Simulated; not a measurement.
# Cs, a composed functional: a self-consistent calculation at fixed positions

Program: an electronic-structure code (development build), plane waves with its own PAW datasets. The system is an isolated atom, molecule or cluster in a periodic box.

## Input

Lengths are in Å, energies in eV and positions fractional. Keys for the starting density, mixing and convergence are left out.

```yaml
crystal:
  lattice:
    - [9.474737, 0.0, 0.0]
    - [0.0, 9.474737, 0.0]
    - [0.0, 0.0, 9.474737]
  atoms:
    - { symbol: Cs, position: [0.5, 0.5, 0.5], spin: 1.0 }
kpoints:
  mp_grid: { grid: [1, 1, 1], shift: [0.0, 0.0, 0.0] }
magnetization:
  spin_polarized: true
scf:
  occupations: { method: fermi_dirac, width: 0.0134 }
hamiltonian:
  pseudopotentials: { kind: paw }
  xc: { exchange: r2scan, correlation: pbe }
basis:
  ecutwfc: 500
```

## Result

- Free energy: -5685.0599 eV per cell, -5685.0599 eV per atom (its zero depends on the PAW datasets)
- Energy extrapolated to zero smearing: -5685.0599 eV per cell
- Valence electrons: 9
- k-points at the start of the run: 1
- Spin: collinear
- Total spin moment of the cell: about 1.0 μB

Electrons near each atom are the smooth valence density's integral over a sphere (radii in Å: Cs 1.40). The spheres may overlap, only waves up to 11 Å⁻¹ are summed, and the values aren't ionic charges. The spin moments are the program's own, from other spheres that don't overlap.

| Atom | Electrons | Spin moment, μB |
|---|---|---|
| Cs 1 | 6.67 | 0.63 |

Long-wave Fourier components of the smooth valence density, as its integral over the cell times exp(-iG·r), in electrons:

| h k l | d, Å | Re | Im |
|---|---|---|---|
| 0 0 1 | 9.475 | -7.51 | 0.00 |
| 0 1 0 | 9.475 | -7.51 | 0.00 |
| 1 0 0 | 9.475 | -7.51 | 0.00 |
| 0 1 1 | 6.700 | 6.67 | 0.00 |
| 0 1 -1 | 6.700 | 6.67 | 0.00 |
| 1 0 1 | 6.700 | 6.67 | 0.00 |
| 1 0 -1 | 6.700 | 6.67 | 0.00 |
| 1 1 0 | 6.700 | 6.67 | 0.00 |
| 1 -1 0 | 6.700 | 6.67 | 0.00 |
| 1 1 1 | 5.470 | -6.02 | 0.00 |
| 1 1 -1 | 5.470 | -6.02 | 0.00 |
| 1 -1 1 | 5.470 | -6.02 | 0.00 |
| 1 -1 -1 | 5.470 | -6.02 | 0.00 |
| 0 0 2 | 4.737 | 5.48 | 0.00 |

This state isn't known to be the ground state.
